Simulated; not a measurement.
# B4Er2C4, a composed functional: a self-consistent calculation at fixed positions

Program: an electronic-structure code (development build), plane waves with its own PAW datasets. The cell is a slab in vacuum. It was generated, and needn't be a real material.

## Input

Lengths are in Å, energies in eV and positions fractional. Keys for the starting density, mixing and convergence are left out.

```yaml
crystal:
  lattice:
    - [6.390054, 0.0, 0.0]
    - [0.050045, 5.345642, 0.0]
    - [0.0, 0.0, 19.49108113]
  atoms:
    - { symbol: B, position: [0.619773, 0.370923, 0.54182397] }
    - { symbol: B, position: [0.272215, 0.139327, 0.4694312] }
    - { symbol: B, position: [0.115446, 0.64428, 0.4360969] }
    - { symbol: B, position: [0.463365, 0.865532, 0.51083428] }
    - { symbol: Er, position: [0.873534, 0.999166, 0.48986859] }
    - { symbol: Er, position: [0.21768, 0.496325, 0.5639031] }
    - { symbol: C, position: [0.484409, 0.153763, 0.51344021] }
    - { symbol: C, position: [0.136726, 0.336824, 0.43933184] }
    - { symbol: C, position: [0.25722, 0.835018, 0.46542315] }
    - { symbol: C, position: [0.598319, 0.660298, 0.54102247] }
kpoints:
  mp_grid: { grid: [3, 4, 1], shift: [0.0, 0.5, 0.0] }
magnetization:
  spin_polarized: false
scf:
  occupations: { method: gaussian, width: 0.0451 }
  lower_state_search: "off"
hamiltonian:
  pseudopotentials: { kind: paw }
  xc: { exchange: { pbe: 0.6, slater: 0.4 }, correlation: lyp }
efield:
  axis: 3
  dipole_correction: true
  amplitude: 0.258
basis:
  ecutwfc: 420
```

## Result

- Free energy: -25494.8955 eV per cell, -2549.4895 eV per atom (its zero depends on the PAW datasets)
- Energy extrapolated to zero smearing: -25494.8478 eV per cell
- Valence electrons: 72
- k-points at the start of the run: 6
- Spin: not polarised

Electrons near each atom are the smooth valence density's integral over a sphere (radii in Å: B 1.15, Er 1.40, C 1.06). The spheres may overlap, only waves up to 11 Å⁻¹ are summed, and the values aren't ionic charges.

| Atom | Electrons |
|---|---|
| B 1 | 3.21 |
| B 2 | 3.73 |
| B 3 | 3.18 |
| B 4 | 3.81 |
| Er 5 | 19.99 |
| Er 6 | 20.04 |
| C 7 | 4.22 |
| C 8 | 3.89 |
| C 9 | 4.23 |
| C 10 | 3.96 |

Long-wave Fourier components of the smooth valence density, as its integral over the cell times exp(-iG·r), in electrons:

| h k l | d, Å | Re | Im |
|---|---|---|---|
| 0 0 1 | 19.491 | -68.3 | 5.21 |
| 0 0 2 | 9.745 | 58.3 | -9.22 |
| 0 0 3 | 6.497 | -44.2 | 11.2 |
| 1 0 0 | 6.390 | 10.4 | -12.7 |
| 1 0 1 | 6.072 | -5.65 | 8.17 |
| 1 0 -1 | 6.072 | -14.1 | 13.4 |
| 0 1 0 | 5.346 | -0.04 | -0.16 |
| 1 0 2 | 5.344 | 0.81 | -0.66 |
| 1 0 -2 | 5.344 | 16.2 | -10.4 |
| 0 1 1 | 5.155 | -1.82 | -8.22 |
| 0 1 -1 | 5.155 | -1.49 | 8.47 |
| 0 0 4 | 4.873 | 29.1 | -10.7 |
| 0 1 2 | 4.687 | 6.56 | 15.2 |
| 0 1 -2 | 4.687 | 5.99 | -15.3 |

This state isn't known to be the ground state.
